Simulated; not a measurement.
# NbF6Rb2, PBE: a self-consistent calculation at fixed positions

Program: an electronic-structure code (development build), plane waves with its own PAW datasets. The cell is strained, with displaced atoms. It was generated, and needn't be a real material.

## Input

Lengths are in Å, energies in eV and positions fractional. Keys for the starting density, mixing and convergence are left out.

```yaml
crystal:
  lattice:
    - [2.946163, 5.065506, -0.075777]
    - [-3.112851, 5.161743, -0.160793]
    - [0.067227, -0.108004, 4.511438]
  atoms:
    - { symbol: Nb, position: [0.983836, 0.984994, 0.964878] }
    - { symbol: F, position: [0.171149, 0.657097, 0.236458] }
    - { symbol: F, position: [0.158836, 0.148786, 0.26635] }
    - { symbol: F, position: [0.700787, 0.137623, 0.220008] }
    - { symbol: F, position: [0.842849, 0.299757, 0.793249] }
    - { symbol: F, position: [0.294186, 0.855329, 0.778487] }
    - { symbol: F, position: [0.85127, 0.799052, 0.792586] }
    - { symbol: Rb, position: [0.321303, 0.331801, 0.677955] }
    - { symbol: Rb, position: [0.671864, 0.673638, 0.292497] }
kpoints:
  mp_grid: { grid: [4, 4, 4], shift: [0.0, 0.5, 0.0] }
magnetization:
  spin_polarized: false
scf:
  occupations: { method: fermi_dirac }
  lower_state_search: "off"
hamiltonian:
  pseudopotentials: { kind: paw }
  xc: pbe
basis:
  ecutwfc: 420
```

## Result

- Free energy: -15945.4410 eV per cell, -1771.7157 eV per atom (its zero depends on the PAW datasets)
- Energy extrapolated to zero smearing: -15945.3309 eV per cell
- Valence electrons: 73
- k-points at the start of the run: 32
- Spin: not polarised

Electrons near each atom are the smooth valence density's integral over a sphere (radii in Å: Nb 1.40, F 0.96, Rb 1.40). The spheres may overlap, only waves up to 11 Å⁻¹ are summed, and the values aren't ionic charges.

| Atom | Electrons |
|---|---|
| Nb 1 | 12.77 |
| F 2 | 6.71 |
| F 3 | 6.72 |
| F 4 | 6.79 |
| F 5 | 6.78 |
| F 6 | 6.81 |
| F 7 | 6.84 |
| Rb 8 | 7.50 |
| Rb 9 | 7.48 |

Long-wave Fourier components of the smooth valence density, as its integral over the cell times exp(-iG·r), in electrons:

| h k l | d, Å | Re | Im |
|---|---|---|---|
| 0 1 0 | 5.281 | 12.0 | 1.36 |
| 1 0 0 | 5.139 | 14.2 | 0.11 |
| 1 1 0 | 5.107 | 10.4 | 1.97 |
| 0 0 1 | 4.506 | 10.2 | 0.98 |
| 0 1 -1 | 3.513 | 10.6 | 1.09 |
| 1 1 -1 | 3.460 | 9.77 | 0.20 |
| 1 0 1 | 3.389 | 9.33 | 6.74 |
| 1 0 -1 | 3.388 | 10.3 | 1.58 |
| 0 1 1 | 3.349 | 8.53 | 3.40 |
| 1 1 1 | 3.304 | 11.9 | 3.50 |
| 1 -1 0 | 3.027 | 4.93 | 0.30 |
| 1 2 0 | 3.008 | 4.55 | -3.21 |
| 2 1 0 | 2.929 | 4.06 | 1.01 |
| 0 2 0 | 2.641 | -11.9 | -2.53 |

This state isn't known to be the ground state.
